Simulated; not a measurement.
# CH4, PBE: a self-consistent calculation at fixed positions

Program: an electronic-structure code (development build), plane waves with its own PAW datasets. The system is an isolated atom, molecule or cluster in a periodic box.

## Input

Lengths are in Å, energies in eV and positions fractional. Keys for the starting density, mixing and convergence are left out.

```yaml
crystal:
  lattice:
    - [12.372686, 0.0, 0.0]
    - [0.0, 12.227559, 0.0]
    - [0.0, 0.0, 12.130348]
  atoms:
    - { symbol: C, position: [0.49019527, 0.482800951, 0.488359202] }
    - { symbol: H, position: [0.493644982, 0.434850931, 0.561664236] }
    - { symbol: H, position: [0.486614651, 0.565149069, 0.506760962] }
    - { symbol: H, position: [0.570249714, 0.465922639, 0.45052807] }
    - { symbol: H, position: [0.429750286, 0.455845922, 0.438335764] }
kpoints:
  mp_grid: { grid: [1, 1, 1], shift: [0.0, 0.0, 0.0] }
magnetization:
  spin_polarized: false
scf:
  occupations: { method: fermi_dirac, width: 0.058 }
  lower_state_search: "off"
hamiltonian:
  pseudopotentials: { kind: paw }
  xc: pbe
basis:
  ecutwfc: 420
```

## Result

- Free energy: -315.4752 eV per cell, -63.0950 eV per atom (its zero depends on the PAW datasets)
- Energy extrapolated to zero smearing: -315.4752 eV per cell
- Valence electrons: 8
- k-points at the start of the run: 1
- Spin: not polarised

Electrons near each atom are the smooth valence density's integral over a sphere (radii in Å: C 1.06, H 0.66). The spheres may overlap, only waves up to 11 Å⁻¹ are summed, and the values aren't ionic charges.

| Atom | Electrons |
|---|---|
| C 1 | 4.75 |
| H 2 | 0.90 |
| H 3 | 0.95 |
| H 4 | 0.85 |
| H 5 | 0.97 |

Long-wave Fourier components of the smooth valence density, as its integral over the cell times exp(-iG·r), in electrons:

| h k l | d, Å | Re | Im |
|---|---|---|---|
| 1 0 0 | 12.373 | -7.58 | -0.36 |
| 0 1 0 | 12.228 | -7.54 | -0.89 |
| 0 0 1 | 12.130 | -7.57 | -0.54 |
| 1 1 0 | 8.697 | 7.11 | 1.16 |
| 1 -1 0 | 8.697 | 7.18 | -0.49 |
| 1 0 1 | 8.662 | 7.16 | 0.81 |
| 1 0 -1 | 8.662 | 7.20 | -0.13 |
| 0 1 1 | 8.612 | 7.07 | 1.34 |
| 0 1 -1 | 8.612 | 7.19 | 0.28 |
| 1 1 1 | 7.068 | -6.68 | -1.52 |
| 1 1 -1 | 7.068 | -6.81 | -0.61 |
| 1 -1 1 | 7.068 | -6.82 | -0.04 |
| 1 -1 -1 | 7.068 | -6.77 | 0.91 |
| 2 0 0 | 6.186 | 6.47 | 0.66 |

This state isn't known to be the ground state.
